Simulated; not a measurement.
# Re4N7O, r2SCAN: a self-consistent calculation at fixed positions

Program: an electronic-structure code (development build), plane waves with its own PAW datasets. The cell is a crystal's, with a point defect. It was generated, and needn't be a real material.

## Input

Lengths are in Å, energies in eV and positions fractional. Keys for the starting density, mixing and convergence are left out.

```yaml
crystal:
  lattice:
    - [3.75137, 0.052444, 0.019714]
    - [0.092682, 6.49005, 0.089049]
    - [-1.849758, 0.037785, 4.670784]
  atoms:
    - { symbol: Re, position: [0.367057, 0.340829, 0.211411] }
    - { symbol: Re, position: [0.631223, 0.83352, 0.277875] }
    - { symbol: Re, position: [0.641346, 0.668859, 0.790237] }
    - { symbol: Re, position: [0.369429, 0.15394, 0.704039] }
    - { symbol: "N", position: [0.183468, 0.040682, 0.016801] }
    - { symbol: "N", position: [0.809899, 0.542849, 0.457404] }
    - { symbol: O, position: [0.81699, 0.962591, 0.965576] }
    - { symbol: "N", position: [0.200612, 0.462062, 0.539591] }
    - { symbol: "N", position: [0.271563, 0.628464, 0.028606] }
    - { symbol: "N", position: [0.734892, 0.128703, 0.476303] }
    - { symbol: "N", position: [0.75113, 0.355723, 0.987337] }
    - { symbol: "N", position: [0.254933, 0.857077, 0.533967] }
kpoints:
  mp_grid: { grid: [5, 3, 4], shift: [0.5, 0.5, 0.0] }
magnetization:
  spin_polarized: false
scf:
  occupations: { method: fermi_dirac }
  lower_state_search: "off"
hamiltonian:
  pseudopotentials: { kind: paw }
  xc: r2scan
basis:
  ecutwfc: 500
```

## Result

- Free energy: -46781.2236 eV per cell, -3898.4353 eV per atom (its zero depends on the PAW datasets)
- Energy extrapolated to zero smearing: -46781.1832 eV per cell
- Valence electrons: 101
- k-points at the start of the run: 31
- Spin: not polarised

Electrons near each atom are the smooth valence density's integral over a sphere (radii in Å: Re 1.40, N 1.02, O 0.95). The spheres may overlap, only waves up to 11 Å⁻¹ are summed, and the values aren't ionic charges.

| Atom | Electrons |
|---|---|
| Re 1 | 14.11 |
| Re 2 | 14.07 |
| Re 3 | 14.06 |
| Re 4 | 14.07 |
| N 5 | 5.23 |
| N 6 | 5.19 |
| O 7 | 5.94 |
| N 8 | 5.15 |
| N 9 | 5.05 |
| N 10 | 5.02 |
| N 11 | 4.94 |
| N 12 | 5.03 |

Long-wave Fourier components of the smooth valence density, as its integral over the cell times exp(-iG·r), in electrons:

| h k l | d, Å | Re | Im |
|---|---|---|---|
| 0 1 0 | 6.486 | 1.48 | 1.17 |
| 0 0 1 | 4.679 | 1.49 | 0.09 |
| 0 1 1 | 3.845 | -0.11 | 2.65 |
| 0 1 -1 | 3.747 | 0.63 | -1.52 |
| 1 0 0 | 3.493 | -20.2 | 1.13 |
| 1 0 -1 | 3.469 | 0.42 | 0.99 |
| 0 2 0 | 3.243 | -4.75 | -0.20 |
| 1 1 0 | 3.123 | -14.0 | 0.99 |
| 1 1 -1 | 3.079 | -2.99 | 0.62 |
| 1 -1 -1 | 3.039 | -2.71 | 2.49 |
| 1 -1 0 | 3.030 | 14.4 | 1.34 |
| 0 2 1 | 2.700 | 22.3 | 2.03 |
| 0 2 -1 | 2.632 | -20.4 | 0.71 |
| 1 2 0 | 2.421 | 11.0 | -0.26 |

This state isn't known to be the ground state.
